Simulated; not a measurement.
# In4S8Mn2, PBE: a self-consistent calculation at fixed positions

Program: an electronic-structure code (development build), plane waves with its own PAW datasets. The cell is disordered. It was generated, and needn't be a real material.

## Input

Lengths are in Å, energies in eV and positions fractional. Keys for the starting density, mixing and convergence are left out.

```yaml
crystal:
  lattice:
    - [5.503205, -0.788047, -1.1624]
    - [-0.425557, 6.741557, 0.516852]
    - [1.849263, -0.409119, 8.273469]
  atoms:
    - { symbol: In, position: [0.126119, 0.121104, 0.97479] }
    - { symbol: In, position: [0.332441, 0.439155, 0.289748] }
    - { symbol: In, position: [0.785377, 0.246559, 0.241994] }
    - { symbol: In, position: [0.531433, 0.840769, 0.095119] }
    - { symbol: S, position: [0.833155, 0.515254, 0.506771] }
    - { symbol: S, position: [0.351453, 0.026152, 0.399412] }
    - { symbol: S, position: [0.944558, 0.95553, 0.676142] }
    - { symbol: S, position: [0.548851, 0.448685, 0.96652] }
    - { symbol: S, position: [0.491083, 0.722261, 0.53947] }
    - { symbol: S, position: [0.631354, 0.119117, 0.832374] }
    - { symbol: S, position: [0.954055, 0.460516, 0.803916] }
    - { symbol: S, position: [0.885655, 0.878656, 0.37358] }
    - { symbol: Mn, position: [0.327608, 0.309982, 0.645175] }
    - { symbol: Mn, position: [0.989399, 0.670323, 0.096013] }
kpoints:
  mp_grid: { grid: [3, 3, 2], shift: [0.0, 0.0, 0.0] }
magnetization:
  spin_polarized: false
scf:
  occupations: { method: fermi_dirac }
  lower_state_search: "off"
hamiltonian:
  pseudopotentials: { kind: paw }
  xc: pbe
basis:
  ecutwfc: 420
```

## Result

- Free energy: -37395.6695 eV per cell, -2671.1193 eV per atom (its zero depends on the PAW datasets)
- Energy extrapolated to zero smearing: -37395.3291 eV per cell
- Valence electrons: 130
- k-points at the start of the run: 10
- Spin: not polarised

Electrons near each atom are the smooth valence density's integral over a sphere (radii in Å: In 1.40, S 1.32, Mn 1.40). The spheres may overlap, only waves up to 11 Å⁻¹ are summed, and the values aren't ionic charges.

| Atom | Electrons |
|---|---|
| In 1 | 11.29 |
| In 2 | 11.32 |
| In 3 | 11.35 |
| In 4 | 11.33 |
| S 5 | 5.00 |
| S 6 | 5.05 |
| S 7 | 4.98 |
| S 8 | 5.10 |
| S 9 | 5.00 |
| S 10 | 5.04 |
| S 11 | 4.99 |
| S 12 | 5.02 |
| Mn 13 | 13.77 |
| Mn 14 | 13.87 |

Long-wave Fourier components of the smooth valence density, as its integral over the cell times exp(-iG·r), in electrons:

| h k l | d, Å | Re | Im |
|---|---|---|---|
| 0 0 1 | 8.485 | 10.8 | -14.8 |
| 0 1 0 | 6.616 | -5.96 | -11.2 |
| 1 0 0 | 5.546 | 0.79 | -4.35 |
| 0 1 1 | 5.261 | 17.2 | 10.6 |
| 0 1 -1 | 5.175 | -5.66 | 3.89 |
| 1 -1 0 | 4.787 | 12.0 | -0.81 |
| 1 0 1 | 4.689 | 17.5 | 4.39 |
| 1 0 -1 | 4.597 | 2.80 | 4.87 |
| 0 0 2 | 4.242 | 0.56 | -15.9 |
| 1 -1 1 | 4.180 | -4.32 | 11.2 |
| 1 -1 -1 | 4.158 | -14.2 | -15.5 |
| 1 1 0 | 3.861 | -9.97 | 9.04 |
| 0 1 2 | 3.599 | 19.0 | 22.9 |
| 1 1 1 | 3.548 | 0.77 | -14.3 |

This state isn't known to be the ground state.
